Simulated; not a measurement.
# P, r2SCAN: a self-consistent calculation at fixed positions

Program: an electronic-structure code (development build), plane waves with its own PAW datasets. The system is an isolated atom, molecule or cluster in a periodic box.

## Input

Lengths are in Å, energies in eV and positions fractional. Keys for the starting density, mixing and convergence are left out.

```yaml
crystal:
  lattice:
    - [10.711265, 0.0, 0.0]
    - [0.0, 11.292335, 0.0]
    - [0.0, 0.0, 8.981158]
  atoms:
    - { symbol: P, position: [0.711492, 0.45528, 0.380514] }
kpoints:
  mp_grid: { grid: [1, 1, 1], shift: [0.0, 0.0, 0.0] }
magnetization:
  spin_polarized: false
scf:
  occupations: { method: fermi_dirac }
  lower_state_search: "off"
hamiltonian:
  pseudopotentials: { kind: paw }
  xc: r2scan
basis:
  ecutwfc: 500
```

## Result

- Free energy: -753.7204 eV per cell, -753.7204 eV per atom (its zero depends on the PAW datasets)
- Energy extrapolated to zero smearing: -753.5124 eV per cell
- Valence electrons: 5
- k-points at the start of the run: 1
- Spin: not polarised

Electrons near each atom are the smooth valence density's integral over a sphere (radii in Å: P 1.39). The spheres may overlap, only waves up to 11 Å⁻¹ are summed, and the values aren't ionic charges.

| Atom | Electrons |
|---|---|
| P 1 | 3.68 |

Long-wave Fourier components of the smooth valence density, as its integral over the cell times exp(-iG·r), in electrons:

| h k l | d, Å | Re | Im |
|---|---|---|---|
| 0 1 0 | 11.292 | -4.42 | -1.28 |
| 1 0 0 | 10.711 | -1.09 | 4.43 |
| 0 0 1 | 8.981 | -3.21 | -3.00 |
| 1 1 0 | 7.771 | 2.10 | -3.64 |
| 1 -1 0 | 7.771 | -0.16 | -4.20 |
| 0 1 1 | 7.029 | 2.08 | 3.48 |
| 0 1 -1 | 7.029 | 3.61 | -1.83 |
| 1 0 1 | 6.882 | 3.36 | -2.19 |
| 1 0 -1 | 6.882 | -1.96 | -3.51 |
| 1 1 1 | 5.877 | -3.54 | 1.08 |
| 1 1 -1 | 5.877 | 0.84 | 3.61 |
| 1 -1 1 | 5.877 | -2.42 | 2.81 |
| 1 -1 -1 | 5.877 | 2.63 | 2.61 |
| 0 2 0 | 5.646 | 3.06 | 1.93 |

This state isn't known to be the ground state.
